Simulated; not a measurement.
# Si4O6Na2, PBE: a self-consistent calculation at fixed positions

Program: an electronic-structure code (development build), plane waves with its own PAW datasets. The cell is a known structure type with other elements put in, then strained and with its atoms displaced. It was generated, and needn't be a real material.

## Input

Lengths are in Å, energies in eV and positions fractional. Keys for the starting density, mixing and convergence are left out.

```yaml
crystal:
  lattice:
    - [4.748071, 2.730115, -0.023415]
    - [4.744801, -2.724489, -0.010437]
    - [0.017441, 0.011506, -4.870028]
  atoms:
    - { symbol: Si, position: [0.016667, 0.31935, 0.99816] }
    - { symbol: Si, position: [0.983224, 0.674583, 0.500503] }
    - { symbol: Si, position: [0.675842, 0.974441, 0.999244] }
    - { symbol: Si, position: [0.321205, 0.02212, 0.496157] }
    - { symbol: O, position: [0.083683, 0.372378, 0.634555] }
    - { symbol: O, position: [0.930353, 0.63045, 0.128113] }
    - { symbol: O, position: [0.636792, 0.920858, 0.617855] }
    - { symbol: O, position: [0.376738, 0.083815, 0.117616] }
    - { symbol: O, position: [0.192802, 0.804991, 0.526247] }
    - { symbol: O, position: [0.80235, 0.198682, 0.022447] }
    - { symbol: Na, position: [0.342636, 0.649129, 0.031145] }
    - { symbol: Na, position: [0.656052, 0.353347, 0.516812] }
kpoints:
  mp_grid: { grid: [4, 4, 4], shift: [0.0, 0.5, 0.0] }
magnetization:
  spin_polarized: false
scf:
  occupations: { method: fermi_dirac }
  lower_state_search: "off"
hamiltonian:
  pseudopotentials: { kind: paw }
  xc: pbe
basis:
  ecutwfc: 420
```

## Result

- Free energy: -8913.6389 eV per cell, -742.8032 eV per atom (its zero depends on the PAW datasets)
- Energy extrapolated to zero smearing: -8913.5612 eV per cell
- Valence electrons: 70
- k-points at the start of the run: 32
- Spin: not polarised

Electrons near each atom are the smooth valence density's integral over a sphere (radii in Å: Si 1.40, O 0.95, Na 1.40). The spheres may overlap, only waves up to 11 Å⁻¹ are summed, and the values aren't ionic charges.

| Atom | Electrons |
|---|---|
| Si 1 | 6.02 |
| Si 2 | 6.24 |
| Si 3 | 6.18 |
| Si 4 | 5.76 |
| O 5 | 5.99 |
| O 6 | 5.95 |
| O 7 | 5.95 |
| O 8 | 6.01 |
| O 9 | 5.93 |
| O 10 | 5.93 |
| Na 11 | 8.47 |
| Na 12 | 8.45 |

Long-wave Fourier components of the smooth valence density, as its integral over the cell times exp(-iG·r), in electrons:

| h k l | d, Å | Re | Im |
|---|---|---|---|
| 0 0 1 | 4.870 | 0.08 | -0.46 |
| 1 1 0 | 4.746 | 1.00 | 0.90 |
| 1 0 0 | 4.732 | -0.18 | -0.12 |
| 0 1 0 | 4.727 | -1.19 | -0.04 |
| 1 1 1 | 3.411 | 0.14 | -0.05 |
| 1 0 1 | 3.407 | -1.85 | -1.93 |
| 0 1 -1 | 3.393 | -2.09 | 1.07 |
| 0 1 1 | 3.391 | 2.10 | 1.68 |
| 1 1 -1 | 3.387 | -0.60 | 1.21 |
| 1 0 -1 | 3.381 | 1.79 | -3.11 |
| 2 1 0 | 2.738 | -9.85 | 0.44 |
| 1 2 0 | 2.736 | -12.1 | 0.36 |
| 1 -1 0 | 2.727 | -16.1 | -0.06 |
| 0 0 2 | 2.435 | 20.4 | -20.8 |

This state isn't known to be the ground state.
